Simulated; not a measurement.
# F6Cs3Y, HSE06: a self-consistent calculation at fixed positions

Program: an electronic-structure code (development build), plane waves with its own PAW datasets. The cell is a crystal's, with a point defect. It was generated, and needn't be a real material.

## Input

Lengths are in Å, energies in eV and positions fractional. Keys for the starting density, mixing and convergence are left out.

```yaml
crystal:
  lattice:
    - [0.12, 4.666371, 4.573543]
    - [4.721843, 0.034633, 4.65891]
    - [4.662929, 4.692824, 0.093547]
  atoms:
    - { symbol: F, position: [0.7764, 0.228112, 0.219478] }
    - { symbol: F, position: [0.232983, 0.772512, 0.221329] }
    - { symbol: F, position: [0.226083, 0.777014, 0.774832] }
    - { symbol: F, position: [0.768626, 0.224607, 0.783097] }
    - { symbol: F, position: [0.22512, 0.221871, 0.775086] }
    - { symbol: F, position: [0.780089, 0.773239, 0.229766] }
    - { symbol: Cs, position: [0.497454, 0.505338, 0.501306] }
    - { symbol: "Y", position: [0.999402, 0.001364, 0.000252] }
    - { symbol: Cs, position: [0.247308, 0.251826, 0.247749] }
    - { symbol: Cs, position: [0.753754, 0.751149, 0.744759] }
kpoints:
  mp_grid: { grid: [2, 2, 2], shift: [0, 0, 0] }
magnetization:
  spin_polarized: false
scf:
  occupations: { method: fermi_dirac }
hamiltonian:
  pseudopotentials: { kind: paw }
  xc: hse06
basis:
  ecutwfc: 420
```

## Result

The hybrid ran on the mesh above. Its free energy and density were then corrected to a 4×4×4 mesh, by adding the change that a PBE run showed between the two meshes.

- Free energy: -25742.2214 eV per cell, -2574.2221 eV per atom (its zero depends on the PAW datasets)
- Valence electrons: 80
- k-points at the start of the run: 8
- Spin: not polarised

Electrons near each atom are the smooth valence density's integral over a sphere (radii in Å: F 0.96, Cs 1.40, Y 1.40). The spheres may overlap, only waves up to 11 Å⁻¹ are summed, and the values aren't ionic charges.

| Atom | Electrons |
|---|---|
| F 1 | 6.79 |
| F 2 | 6.78 |
| F 3 | 6.79 |
| F 4 | 6.79 |
| F 5 | 6.80 |
| F 6 | 6.80 |
| Cs 7 | 6.87 |
| Y 8 | 9.50 |
| Cs 9 | 6.70 |
| Cs 10 | 6.70 |

Long-wave Fourier components of the smooth valence density, as the integral over the cell of the density times exp(-iG·r), in electrons:

| h k l | d, Å | Re | Im |
|---|---|---|---|
| 1 1 1 | 5.431 | 8.69 | 0.03 |
| 0 1 0 | 5.378 | 8.09 | 0.16 |
| 0 0 1 | 5.285 | 8.58 | 0.01 |
| 1 0 0 | 5.245 | 8.04 | -0.13 |
| 1 0 1 | 4.662 | 15.9 | -0.21 |
| 0 1 1 | 4.630 | 16.0 | -0.54 |
| 1 1 0 | 4.567 | 16.0 | -0.24 |
| 1 2 1 | 3.316 | 6.37 | -0.04 |
| 1 1 2 | 3.307 | 6.36 | -0.16 |
| 2 1 1 | 3.265 | 5.94 | 0.36 |
| 1 -1 0 | 3.264 | 5.69 | -0.02 |
| 0 1 -1 | 3.260 | 5.95 | -1.35 |
| 1 0 -1 | 3.190 | 5.49 | 0.33 |
| 1 2 2 | 2.831 | 1.53 | 0.05 |

This state isn't known to be the ground state.
